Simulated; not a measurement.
# Ga2Sc6, PBE0: a self-consistent calculation at fixed positions

Program: an electronic-structure code (development build), plane waves with its own PAW datasets. The cell is a known structure type with other elements put in, at an estimated volume. It was generated, and needn't be a real material.

## Input

Lengths are in Å, energies in eV and positions fractional. Keys for the starting density, mixing and convergence are left out.

```yaml
crystal:
  lattice:
    - [5.359013, 0.0, 0.0]
    - [0.0, 5.359013, 0.0]
    - [0.0, 0.0, 5.359013]
  atoms:
    - { symbol: Ga, position: [0.0, 0.0, 0.0] }
    - { symbol: Ga, position: [0.5, 0.5, 0.5] }
    - { symbol: Sc, position: [0.25, 0.0, 0.5] }
    - { symbol: Sc, position: [0.5, 0.75, 0.0] }
    - { symbol: Sc, position: [0.75, 0.0, 0.5] }
    - { symbol: Sc, position: [0.5, 0.25, 0.0] }
    - { symbol: Sc, position: [0.0, 0.5, 0.75] }
    - { symbol: Sc, position: [0.0, 0.5, 0.25] }
kpoints:
  mp_grid: { grid: [2, 2, 2], shift: [0, 0, 0] }
magnetization:
  spin_polarized: false
scf:
  occupations: { method: gaussian, width: 0.0111 }
hamiltonian:
  pseudopotentials: { kind: paw }
  xc: pbe0
basis:
  ecutwfc: 420
```

## Result

The hybrid ran on the mesh above. Its free energy and density were then corrected to a 4×4×4 mesh, by adding the change that a PBE run showed between the two meshes.

- Free energy: -20385.7223 eV per cell, -2548.2153 eV per atom (its zero depends on the PAW datasets)
- Valence electrons: 92
- k-points at the start of the run: 4
- Spin: not polarised

Electrons near each atom are the smooth valence density's integral over a sphere (radii in Å: Ga 1.40, Sc 1.40). The spheres may overlap, only waves up to 11 Å⁻¹ are summed, and the values aren't ionic charges.

| Atom | Electrons |
|---|---|
| Ga 1 | 12.20 |
| Ga 2 | 12.20 |
| Sc 3 | 9.65 |
| Sc 4 | 9.65 |
| Sc 5 | 9.65 |
| Sc 6 | 9.65 |
| Sc 7 | 9.65 |
| Sc 8 | 9.65 |

Long-wave Fourier components of the smooth valence density, as its integral over the cell times exp(-iG·r), in electrons:

| h k l | d, Å | Re | Im |
|---|---|---|---|
| 0 1 1 | 3.789 | 5.46 | 0.00 |
| 0 1 -1 | 3.789 | 5.46 | 0.00 |
| 1 0 1 | 3.789 | 5.46 | 0.00 |
| 1 0 -1 | 3.789 | 5.46 | 0.00 |
| 1 1 0 | 3.789 | 5.46 | 0.00 |
| 1 -1 0 | 3.789 | 5.46 | 0.00 |
| 0 0 2 | 2.679 | 28.4 | 0.00 |
| 0 2 0 | 2.679 | 28.4 | 0.00 |
| 2 0 0 | 2.679 | 28.4 | 0.00 |
| 0 1 2 | 2.397 | 20.0 | 0.00 |
| 0 1 -2 | 2.397 | 20.0 | 0.00 |
| 0 2 1 | 2.397 | -20.0 | 0.00 |
| 0 2 -1 | 2.397 | -20.0 | 0.00 |
| 1 0 2 | 2.397 | -20.0 | 0.00 |

This state isn't known to be the ground state.
